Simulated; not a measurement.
# Pd2Pb4, HSE06: a self-consistent calculation at fixed positions

Program: an electronic-structure code (development build), plane waves with its own PAW datasets. The cell is a known structure type with other elements put in, then strained and with its atoms displaced. It was generated, and needn't be a real material.

## Input

Lengths are in Å, energies in eV and positions fractional. Keys for the starting density, mixing and convergence are left out.

```yaml
crystal:
  lattice:
    - [-3.346296, 3.351682, 2.935977]
    - [3.38586, -3.386799, 3.02084]
    - [3.30849, 3.348993, -2.975882]
  atoms:
    - { symbol: Pd, position: [0.265861, 0.261812, 0.004444] }
    - { symbol: Pd, position: [0.750163, 0.761112, 0.982854] }
    - { symbol: Pb, position: [0.62555, 0.143401, 0.814636] }
    - { symbol: Pb, position: [0.128901, 0.339819, 0.492642] }
    - { symbol: Pb, position: [0.328079, 0.795886, 0.193339] }
    - { symbol: Pb, position: [0.853001, 0.670783, 0.474184] }
kpoints:
  mp_grid: { grid: [2, 2, 2], shift: [0, 0, 0] }
magnetization:
  spin_polarized: false
scf:
  occupations: { method: fermi_dirac }
hamiltonian:
  pseudopotentials: { kind: paw }
  xc: hse06
basis:
  ecutwfc: 420
```

## Result

The hybrid ran on the mesh above. Its free energy and density were then corrected to a 4×4×4 mesh, by adding the change that a PBE run showed between the two meshes.

- Free energy: -61591.9540 eV per cell, -10265.3257 eV per atom (its zero depends on the PAW datasets)
- Valence electrons: 92
- k-points at the start of the run: 8
- Spin: not polarised

Electrons near each atom are the smooth valence density's integral over a sphere (radii in Å: Pd 1.40, Pb 1.40). The spheres may overlap, only waves up to 11 Å⁻¹ are summed, and the values aren't ionic charges.

| Atom | Electrons |
|---|---|
| Pd 1 | 17.38 |
| Pd 2 | 17.34 |
| Pb 3 | 12.07 |
| Pb 4 | 12.05 |
| Pb 5 | 12.07 |
| Pb 6 | 12.08 |

Long-wave Fourier components of the smooth valence density, as the integral over the cell of the density times exp(-iG·r), in electrons:

| h k l | d, Å | Re | Im |
|---|---|---|---|
| 1 -1 0 | 4.762 | 16.1 | 2.22 |
| 0 0 1 | 4.709 | 16.8 | -1.19 |
| 0 1 0 | 4.479 | -1.16 | 2.14 |
| 0 1 -1 | 4.478 | -1.88 | -4.35 |
| 1 0 0 | 4.426 | -0.26 | -0.94 |
| 1 0 -1 | 4.421 | -2.94 | 2.42 |
| 1 -1 1 | 3.350 | 15.2 | 0.58 |
| 1 -1 -1 | 3.347 | 12.3 | -0.21 |
| 1 1 -1 | 2.978 | 5.29 | 7.85 |
| 1 -2 1 | 2.704 | 25.0 | 0.67 |
| 1 -2 0 | 2.703 | -16.1 | -0.54 |
| 0 1 1 | 2.673 | 18.6 | 2.71 |
| 0 1 -2 | 2.672 | -14.4 | -2.10 |
| 2 -1 0 | 2.668 | 19.3 | 2.79 |

This state isn't known to be the ground state.
